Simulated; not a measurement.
# Li4Ca2, r2SCAN: a self-consistent calculation at fixed positions

Program: an electronic-structure code (development build), plane waves with its own PAW datasets. The cell is strained, with displaced atoms. It was generated, and needn't be a real material.

## Input

Lengths are in Å, energies in eV and positions fractional. Keys for the starting density, mixing and convergence are left out.

```yaml
crystal:
  lattice:
    - [-0.033458, 4.423808, 4.404535]
    - [4.337491, -0.008958, 4.380036]
    - [4.350341, 4.41216, -0.021809]
  atoms:
    - { symbol: Li, position: [0.619279, 0.615325, 0.640257] }
    - { symbol: Li, position: [0.160906, 0.616092, 0.611951] }
    - { symbol: Li, position: [0.601408, 0.652329, 0.143348] }
    - { symbol: Li, position: [0.615546, 0.128794, 0.658697] }
    - { symbol: Ca, position: [0.070417, 0.93437, 0.983901] }
    - { symbol: Ca, position: [0.245363, 0.223502, 0.274679] }
kpoints:
  mp_grid: { grid: [4, 4, 4], shift: [0.0, 0.0, 0.0] }
magnetization:
  spin_polarized: false
scf:
  occupations: { method: fermi_dirac, width: 0.0451 }
  lower_state_search: "off"
hamiltonian:
  pseudopotentials: { kind: paw }
  xc: r2scan
basis:
  ecutwfc: 500
```

## Result

- Free energy: -4463.6254 eV per cell, -743.9376 eV per atom (its zero depends on the PAW datasets)
- Energy extrapolated to zero smearing: -4463.6122 eV per cell
- Valence electrons: 32
- k-points at the start of the run: 36
- Spin: not polarised

Electrons near each atom are the smooth valence density's integral over a sphere (radii in Å: Li 1.40, Ca 1.40). The spheres may overlap, only waves up to 11 Å⁻¹ are summed, and the values aren't ionic charges.

| Atom | Electrons |
|---|---|
| Li 1 | 2.49 |
| Li 2 | 2.49 |
| Li 3 | 2.49 |
| Li 4 | 2.47 |
| Ca 5 | 8.30 |
| Ca 6 | 8.30 |

Long-wave Fourier components of the smooth valence density, as its integral over the cell times exp(-iG·r), in electrons:

| h k l | d, Å | Re | Im |
|---|---|---|---|
| 1 0 0 | 5.102 | 2.95 | -8.39 |
| 0 0 1 | 5.084 | 3.28 | -3.26 |
| 0 1 0 | 5.064 | 4.99 | -1.06 |
| 1 1 1 | 5.050 | 3.31 | 5.54 |
| 1 0 1 | 4.422 | -0.59 | -1.48 |
| 1 1 0 | 4.403 | 0.60 | -1.62 |
| 0 1 1 | 4.360 | 0.47 | 3.26 |
| 2 1 1 | 3.121 | 11.0 | -1.35 |
| 0 1 -1 | 3.119 | 10.8 | 3.51 |
| 1 0 -1 | 3.115 | 10.5 | -1.09 |
| 1 -1 0 | 3.112 | 9.30 | -4.17 |
| 1 1 2 | 3.098 | 11.1 | 0.24 |
| 1 2 1 | 3.082 | 10.4 | 3.39 |
| 2 0 1 | 2.669 | 7.16 | 3.02 |

This state isn't known to be the ground state.
